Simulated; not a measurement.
# Cu4Sb4S8, PBE: a self-consistent calculation at fixed positions

Program: an electronic-structure code (development build), plane waves with its own PAW datasets. The cell matches entry 9008011 of the Crystallography Open Database, at 0.986 times its volume per atom.

## Input

Lengths are in Å, energies in eV and positions fractional. Keys for the starting density, mixing and convergence are left out.

```yaml
crystal:
  lattice:
    - [5.99149, 0.0, 0.0]
    - [0.0, 3.773046, 0.0]
    - [0.0, 0.0, 14.416401]
  atoms:
    - { symbol: Cu, position: [0.75, 0.75, 0.175] }
    - { symbol: Cu, position: [0.75, 0.25, 0.675] }
    - { symbol: Cu, position: [0.25, 0.75, 0.325] }
    - { symbol: Cu, position: [0.25, 0.25, 0.825] }
    - { symbol: Sb, position: [0.228, 0.25, 0.0625] }
    - { symbol: Sb, position: [0.272, 0.75, 0.5625] }
    - { symbol: Sb, position: [0.728, 0.25, 0.4375] }
    - { symbol: Sb, position: [0.772, 0.75, 0.9375] }
    - { symbol: S, position: [0.625, 0.25, 0.097] }
    - { symbol: S, position: [0.875, 0.75, 0.597] }
    - { symbol: S, position: [0.125, 0.25, 0.403] }
    - { symbol: S, position: [0.375, 0.75, 0.903] }
    - { symbol: S, position: [0.125, 0.75, 0.175] }
    - { symbol: S, position: [0.375, 0.25, 0.675] }
    - { symbol: S, position: [0.625, 0.75, 0.325] }
    - { symbol: S, position: [0.875, 0.25, 0.825] }
kpoints:
  mp_grid: { grid: [3, 5, 2], shift: [0.0, 0.5, 0.5] }
magnetization:
  spin_polarized: false
scf:
  occupations: { method: cold, width: 0.1943 }
  lower_state_search: "off"
hamiltonian:
  pseudopotentials: { kind: paw }
  xc: pbe
basis:
  ecutwfc: 420
```

## Result

- Free energy: -59658.9963 eV per cell, -3728.6873 eV per atom (its zero depends on the PAW datasets)
- Energy extrapolated to zero smearing: -59658.9963 eV per cell
- Valence electrons: 184
- k-points at the start of the run: 6
- Spin: not polarised

Electrons near each atom are the smooth valence density's integral over a sphere (radii in Å: Cu 1.40, Sb 1.40, S 1.32). The spheres may overlap, only waves up to 11 Å⁻¹ are summed, and the values aren't ionic charges.

| Atom | Electrons |
|---|---|
| Cu 1 | 18.80 |
| Cu 2 | 18.80 |
| Cu 3 | 18.80 |
| Cu 4 | 18.80 |
| Sb 5 | 13.01 |
| Sb 6 | 13.01 |
| Sb 7 | 13.01 |
| Sb 8 | 13.01 |
| S 9 | 5.42 |
| S 10 | 5.42 |
| S 11 | 5.42 |
| S 12 | 5.42 |
| S 13 | 5.45 |
| S 14 | 5.45 |
| S 15 | 5.45 |
| S 16 | 5.45 |

Long-wave Fourier components of the smooth valence density, as its integral over the cell times exp(-iG·r), in electrons:

| h k l | d, Å | Re | Im |
|---|---|---|---|
| 0 0 2 | 7.208 | -9.70 | 0.00 |
| 1 0 1 | 5.533 | 1.39 | 0.00 |
| 1 0 -1 | 5.533 | 1.39 | 0.00 |
| 1 0 2 | 4.608 | 23.8 | 0.00 |
| 1 0 -2 | 4.608 | -23.8 | 0.00 |
| 1 0 3 | 3.749 | -4.97 | 0.00 |
| 1 0 -3 | 3.749 | -4.97 | 0.00 |
| 0 1 1 | 3.650 | 45.0 | 0.00 |
| 0 1 -1 | 3.650 | -45.0 | 0.00 |
| 0 0 4 | 3.604 | -33.7 | 0.00 |
| 1 1 1 | 3.117 | -50.1 | 0.00 |
| 1 1 -1 | 3.117 | -50.1 | 0.00 |
| 1 -1 1 | 3.117 | 50.1 | 0.00 |
| 1 -1 -1 | 3.117 | 50.1 | 0.00 |

This state isn't known to be the ground state.
